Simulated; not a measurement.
# Pd3Tl3Ce3, PBE: a self-consistent calculation at fixed positions

Program: an electronic-structure code (development build), plane waves with its own PAW datasets. The cell matches entry 1524360 of the Crystallography Open Database, at 1.014 times its volume per atom.

## Input

Lengths are in Å, energies in eV and positions fractional. Keys for the starting density, mixing and convergence are left out.

```yaml
crystal:
  lattice:
    - [7.875521, 0.0, 0.0]
    - [-3.93776, 6.820402, 0.0]
    - [0.0, 0.0, 3.980955]
  atoms:
    - { symbol: Pd, position: [0.0, 0.0, 0.5] }
    - { symbol: Tl, position: [0.245, 0.0, 0.0] }
    - { symbol: Tl, position: [0.755, 0.755, 0.0] }
    - { symbol: Tl, position: [0.0, 0.245, 0.0] }
    - { symbol: Pd, position: [0.3333, 0.6667, 0.0] }
    - { symbol: Pd, position: [0.6667, 0.3333, 0.0] }
    - { symbol: Ce, position: [0.585, 0.0, 0.5] }
    - { symbol: Ce, position: [0.415, 0.415, 0.5] }
    - { symbol: Ce, position: [0.0, 0.585, 0.5] }
kpoints:
  mp_grid: { grid: [3, 3, 5], shift: [0.0, 0.0, 0.0] }
magnetization:
  spin_polarized: false
scf:
  occupations: { method: fermi_dirac }
  lower_state_search: "off"
hamiltonian:
  pseudopotentials: { kind: paw }
  xc: pbe
basis:
  ecutwfc: 420
```

## Result

- Free energy: -74983.0280 eV per cell, -8331.4476 eV per atom (its zero depends on the PAW datasets)
- Energy extrapolated to zero smearing: -74982.6914 eV per cell
- Valence electrons: 129
- k-points at the start of the run: 12
- Spin: not polarised

Electrons near each atom are the smooth valence density's integral over a sphere (radii in Å: Pd 1.40, Tl 1.40, Ce 1.40). The spheres may overlap, only waves up to 11 Å⁻¹ are summed, and the values aren't ionic charges.

| Atom | Electrons |
|---|---|
| Pd 1 | 17.39 |
| Tl 2 | 11.43 |
| Tl 3 | 11.43 |
| Tl 4 | 11.43 |
| Pd 5 | 17.28 |
| Pd 6 | 17.28 |
| Ce 7 | 9.30 |
| Ce 8 | 9.30 |
| Ce 9 | 9.30 |

Long-wave Fourier components of the smooth valence density, as its integral over the cell times exp(-iG·r), in electrons:

| h k l | d, Å | Re | Im |
|---|---|---|---|
| 1 0 0 | 6.820 | 5.03 | 0.00 |
| 0 1 0 | 6.820 | 5.03 | 0.00 |
| 1 -1 0 | 6.820 | 5.02 | 0.00 |
| 0 0 1 | 3.981 | 20.6 | 0.00 |
| 1 1 0 | 3.938 | 25.2 | -4.60 |
| 1 -2 0 | 3.938 | 25.2 | -4.60 |
| 2 -1 0 | 3.938 | 25.2 | 4.60 |
| 0 1 1 | 3.438 | -13.3 | 0.00 |
| 0 1 -1 | 3.438 | -13.3 | 0.00 |
| 1 0 1 | 3.438 | -13.3 | 0.00 |
| 1 0 -1 | 3.438 | -13.3 | 0.00 |
| 1 -1 1 | 3.438 | -13.3 | 0.00 |
| 1 -1 -1 | 3.438 | -13.3 | 0.00 |
| 2 0 0 | 3.410 | 3.00 | 0.00 |

This state isn't known to be the ground state.
